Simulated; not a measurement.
# Zr, r2SCAN: a self-consistent calculation at fixed positions

Program: an electronic-structure code (development build), plane waves with its own PAW datasets. The cell is a known structure type with other elements put in, at an estimated volume. It was generated, and needn't be a real material.

## Input

Lengths are in Å, energies in eV and positions fractional. Keys for the starting density, mixing and convergence are left out.

```yaml
crystal:
  lattice:
    - [-1.667979, 1.667979, 1.667979]
    - [1.667979, -1.667979, 1.667979]
    - [1.667979, 1.667979, -1.667979]
  atoms:
    - { symbol: Zr, position: [0.0, 0.0, 0.0] }
kpoints:
  mp_grid: { grid: [7, 7, 7], shift: [0.5, 0.5, 0.5] }
magnetization:
  spin_polarized: false
scf:
  occupations: { method: gaussian, width: 0.2757 }
  lower_state_search: "off"
hamiltonian:
  pseudopotentials: { kind: paw }
  xc: r2scan
basis:
  ecutwfc: 500
```

## Result

- Free energy: -4194.6588 eV per cell, -4194.6588 eV per atom (its zero depends on the PAW datasets)
- Energy extrapolated to zero smearing: -4194.6433 eV per cell
- Valence electrons: 12
- k-points at the start of the run: 20
- Spin: not polarised

Electrons near each atom are the smooth valence density's integral over a sphere (radii in Å: Zr 1.40). The spheres may overlap, only waves up to 11 Å⁻¹ are summed, and the values aren't ionic charges.

| Atom | Electrons |
|---|---|
| Zr 1 | 10.47 |

Long-wave Fourier components of the smooth valence density, as its integral over the cell times exp(-iG·r), in electrons:

| h k l | d, Å | Re | Im |
|---|---|---|---|
| 1 0 -1 | 2.359 | 4.25 | 0.00 |
| 1 -1 0 | 2.359 | 4.25 | 0.00 |
| 0 0 1 | 2.359 | 4.25 | 0.00 |
| 0 1 0 | 2.359 | 4.25 | 0.00 |
| 0 1 -1 | 2.359 | 4.25 | 0.00 |
| 1 0 0 | 2.359 | 4.25 | 0.00 |
| 1 1 -1 | 1.668 | 2.05 | 0.00 |
| 1 -1 1 | 1.668 | 2.05 | 0.00 |
| 1 -1 -1 | 1.668 | 2.05 | 0.00 |
| 0 1 1 | 1.362 | 0.89 | 0.00 |
| 0 1 -2 | 1.362 | 0.89 | 0.00 |
| 0 2 -1 | 1.362 | 0.89 | 0.00 |
| 1 0 1 | 1.362 | 0.89 | 0.00 |
| 1 0 -2 | 1.362 | 0.89 | 0.00 |

This state isn't known to be the ground state.
